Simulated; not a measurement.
# C2H4Cl2F2, r2SCANh: a self-consistent calculation at fixed positions

Program: an electronic-structure code (development build), plane waves with its own PAW datasets. The cell is strained, with displaced atoms. It was generated, and needn't be a real material.

## Input

Lengths are in Å, energies in eV and positions fractional. Keys for the starting density, mixing and convergence are left out.

```yaml
crystal:
  lattice:
    - [6.750499, -0.036201, -0.104396]
    - [-0.022187, 4.181918, 0.041615]
    - [-1.638127, 0.056242, 4.890478]
  atoms:
    - { symbol: C, position: [0.194176, 0.865215, 0.350314] }
    - { symbol: C, position: [0.796685, 0.362263, 0.650327] }
    - { symbol: H, position: [0.129354, 0.585282, 0.291217] }
    - { symbol: H, position: [0.84369, 0.111869, 0.68844] }
    - { symbol: H, position: [0.259806, 0.860223, 0.57864] }
    - { symbol: H, position: [0.733426, 0.394702, 0.426701] }
    - { symbol: Cl, position: [0.362884, 0.971662, 0.188517] }
    - { symbol: Cl, position: [0.63555, 0.489511, 0.833158] }
    - { symbol: F, position: [0.003945, 0.013416, 0.25748] }
    - { symbol: F, position: [0.994652, 0.547294, 0.748759] }
kpoints:
  mp_grid: { grid: [2, 3, 2], shift: [0, 0, 0] }
magnetization:
  spin_polarized: false
scf:
  occupations: { method: fermi_dirac }
hamiltonian:
  pseudopotentials: { kind: paw }
  xc: r2scanh
basis:
  ecutwfc: 500
```

## Result

The hybrid ran on the mesh above. Its free energy and density were then corrected to a 3×4×4 mesh, by adding the change that an r2SCAN run showed between the two meshes.

- Free energy: -4353.0620 eV per cell, -435.3062 eV per atom (its zero depends on the PAW datasets)
- Valence electrons: 40
- k-points at the start of the run: 8
- Spin: not polarised

Electrons near each atom are the smooth valence density's integral over a sphere (radii in Å: C 1.06, H 0.66, Cl 1.28, F 0.96). The spheres may overlap, only waves up to 11 Å⁻¹ are summed, and the values aren't ionic charges.

| Atom | Electrons |
|---|---|
| C 1 | 4.75 |
| C 2 | 4.45 |
| H 3 | 0.72 |
| H 4 | 0.88 |
| H 5 | 0.85 |
| H 6 | 0.87 |
| Cl 7 | 6.48 |
| Cl 8 | 6.37 |
| F 9 | 6.87 |
| F 10 | 6.76 |

Long-wave Fourier components of the smooth valence density, as its integral over the cell times exp(-iG·r), in electrons:

| h k l | d, Å | Re | Im |
|---|---|---|---|
| 1 0 0 | 6.368 | 8.58 | 0.13 |
| 0 0 1 | 4.864 | -1.32 | -0.30 |
| 1 0 -1 | 4.689 | 7.96 | 0.41 |
| 0 1 0 | 4.181 | -0.02 | 1.82 |
| 1 -1 0 | 3.501 | -5.69 | -10.7 |
| 1 1 0 | 3.489 | 6.25 | -8.59 |
| 1 0 1 | 3.364 | -13.4 | 0.21 |
| 0 1 1 | 3.202 | 1.29 | -18.4 |
| 2 0 -1 | 3.194 | -0.02 | -0.08 |
| 2 0 0 | 3.184 | 4.69 | -0.21 |
| 1 -1 -1 | 3.155 | 1.61 | 6.43 |
| 0 1 -1 | 3.140 | -2.53 | 18.3 |
| 1 1 -1 | 3.088 | -1.32 | 6.59 |
| 1 1 1 | 2.636 | -3.63 | -6.72 |

This state isn't known to be the ground state.
